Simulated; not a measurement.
# PdS, a composed functional: a self-consistent calculation at fixed positions

Program: an electronic-structure code (development build), plane waves with its own PAW datasets. The cell is a known structure type with other elements put in, at an estimated volume. It was generated, and needn't be a real material.

## Input

Lengths are in Å, energies in eV and positions fractional. Keys for the starting density, mixing and convergence are left out.

```yaml
crystal:
  lattice:
    - [0.0, 2.545715, 2.545715]
    - [2.545715, 0.0, 2.545715]
    - [2.545715, 2.545715, 0.0]
  atoms:
    - { symbol: Pd, position: [0.0, 0.0, 0.0] }
    - { symbol: S, position: [0.5, 0.5, 0.5] }
kpoints:
  mp_grid: { grid: [4, 4, 4], shift: [0, 0, 0] }
magnetization:
  spin_polarized: false
scf:
  occupations: { method: fermi_dirac }
hamiltonian:
  pseudopotentials: { kind: paw }
  xc:
    exchange: hjs_pbesol
    correlation: pbesol
    exx: { coeff: 0.266, omega: 0.239 }
basis:
  ecutwfc: 420
```

## Result

The hybrid ran on the mesh above. Its free energy and density were then corrected to a 6×6×6 mesh, by adding the change that a PBEsol run showed between the two meshes.

- Free energy: -7819.5474 eV per cell, -3909.7737 eV per atom (its zero depends on the PAW datasets)
- Valence electrons: 24
- k-points at the start of the run: 8
- Spin: not polarised

Electrons near each atom are the smooth valence density's integral over a sphere (radii in Å: Pd 1.40, S 1.32). The spheres may overlap, only waves up to 11 Å⁻¹ are summed, and the values aren't ionic charges.

| Atom | Electrons |
|---|---|
| Pd 1 | 17.28 |
| S 2 | 5.31 |

Long-wave Fourier components of the smooth valence density, as its integral over the cell times exp(-iG·r), in electrons:

| h k l | d, Å | Re | Im |
|---|---|---|---|
| 0 0 1 | 2.939 | 8.99 | 0.00 |
| 0 1 0 | 2.939 | 8.99 | 0.00 |
| 1 0 0 | 2.939 | 8.99 | 0.00 |
| 1 1 1 | 2.939 | 8.99 | 0.00 |
| 0 1 1 | 2.546 | 11.8 | 0.00 |
| 1 0 1 | 2.546 | 11.8 | 0.00 |
| 1 1 0 | 2.546 | 11.8 | 0.00 |
| 1 2 1 | 1.800 | 6.65 | 0.00 |
| 2 1 1 | 1.800 | 6.65 | 0.00 |
| 0 1 -1 | 1.800 | 6.65 | 0.00 |
| 1 0 -1 | 1.800 | 6.65 | 0.00 |
| 1 1 2 | 1.800 | 6.65 | 0.00 |
| 1 -1 0 | 1.800 | 6.65 | 0.00 |
| 0 1 2 | 1.535 | 4.45 | 0.00 |

This state isn't known to be the ground state.
